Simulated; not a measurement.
# I2Bi2Cd2Se4, r2SCAN: a self-consistent calculation at fixed positions

Program: an electronic-structure code (development build), plane waves with its own PAW datasets. The cell is a crystal's, with a point defect. It was generated, and needn't be a real material.

## Input

Lengths are in Å, energies in eV and positions fractional. Keys for the starting density, mixing and convergence are left out.

```yaml
crystal:
  lattice:
    - [0.043577, 4.231303, -0.011297]
    - [6.987568, -2.044656, 0.078747]
    - [0.051587, 0.029093, -10.225691]
  atoms:
    - { symbol: I, position: [0.276976, 0.542857, 0.312428] }
    - { symbol: Bi, position: [0.704927, 0.421704, 0.685383] }
    - { symbol: Cd, position: [0.001234, 0.990549, 0.495583] }
    - { symbol: Cd, position: [0.019743, 0.028353, 0.987826] }
    - { symbol: Bi, position: [0.356626, 0.730155, 0.929732] }
    - { symbol: I, position: [0.632517, 0.278625, 0.065873] }
    - { symbol: Se, position: [0.963085, 0.839499, 0.258535] }
    - { symbol: Se, position: [0.078011, 0.159936, 0.739248] }
    - { symbol: Se, position: [0.338014, 0.721664, 0.552921] }
    - { symbol: Se, position: [0.581022, 0.278841, 0.436899] }
kpoints:
  mp_grid: { grid: [5, 3, 2], shift: [0.0, 0.5, 0.0] }
magnetization:
  spin_polarized: false
scf:
  occupations: { method: fermi_dirac }
  lower_state_search: "off"
hamiltonian:
  pseudopotentials: { kind: paw }
  xc: r2scan
basis:
  ecutwfc: 500
```

## Result

- Free energy: -78327.1768 eV per cell, -7832.7177 eV per atom (its zero depends on the PAW datasets)
- Energy extrapolated to zero smearing: -78327.0754 eV per cell
- Valence electrons: 168
- k-points at the start of the run: 16
- Spin: not polarised

Electrons near each atom are the smooth valence density's integral over a sphere (radii in Å: I 1.40, Bi 1.40, Cd 1.40, Se 1.40). The spheres may overlap, only waves up to 11 Å⁻¹ are summed, and the values aren't ionic charges.

| Atom | Electrons |
|---|---|
| I 1 | 14.92 |
| Bi 2 | 12.63 |
| Cd 3 | 18.62 |
| Cd 4 | 18.70 |
| Bi 5 | 12.70 |
| I 6 | 15.11 |
| Se 7 | 14.86 |
| Se 8 | 15.01 |
| Se 9 | 14.89 |
| Se 10 | 14.93 |

Long-wave Fourier components of the smooth valence density, as its integral over the cell times exp(-iG·r), in electrons:

| h k l | d, Å | Re | Im |
|---|---|---|---|
| 0 0 1 | 10.226 | -14.9 | -2.54 |
| 0 1 0 | 7.008 | 16.5 | -6.22 |
| 0 1 -1 | 5.796 | -2.82 | -9.94 |
| 0 1 1 | 5.766 | 21.5 | -1.19 |
| 0 0 2 | 5.113 | 26.2 | 4.61 |
| 0 1 -2 | 4.141 | 35.0 | -3.29 |
| 0 1 2 | 4.120 | 18.2 | -0.22 |
| 1 0 0 | 4.073 | 17.6 | -11.0 |
| 1 -1 0 | 4.027 | 20.0 | -6.72 |
| 1 0 1 | 3.789 | 5.64 | 6.74 |
| 1 0 -1 | 3.779 | 1.38 | 3.22 |
| 1 -1 1 | 3.756 | -9.74 | 2.16 |
| 1 -1 -1 | 3.738 | 8.89 | 1.03 |
| 0 2 0 | 3.504 | -8.88 | 0.21 |

This state isn't known to be the ground state.
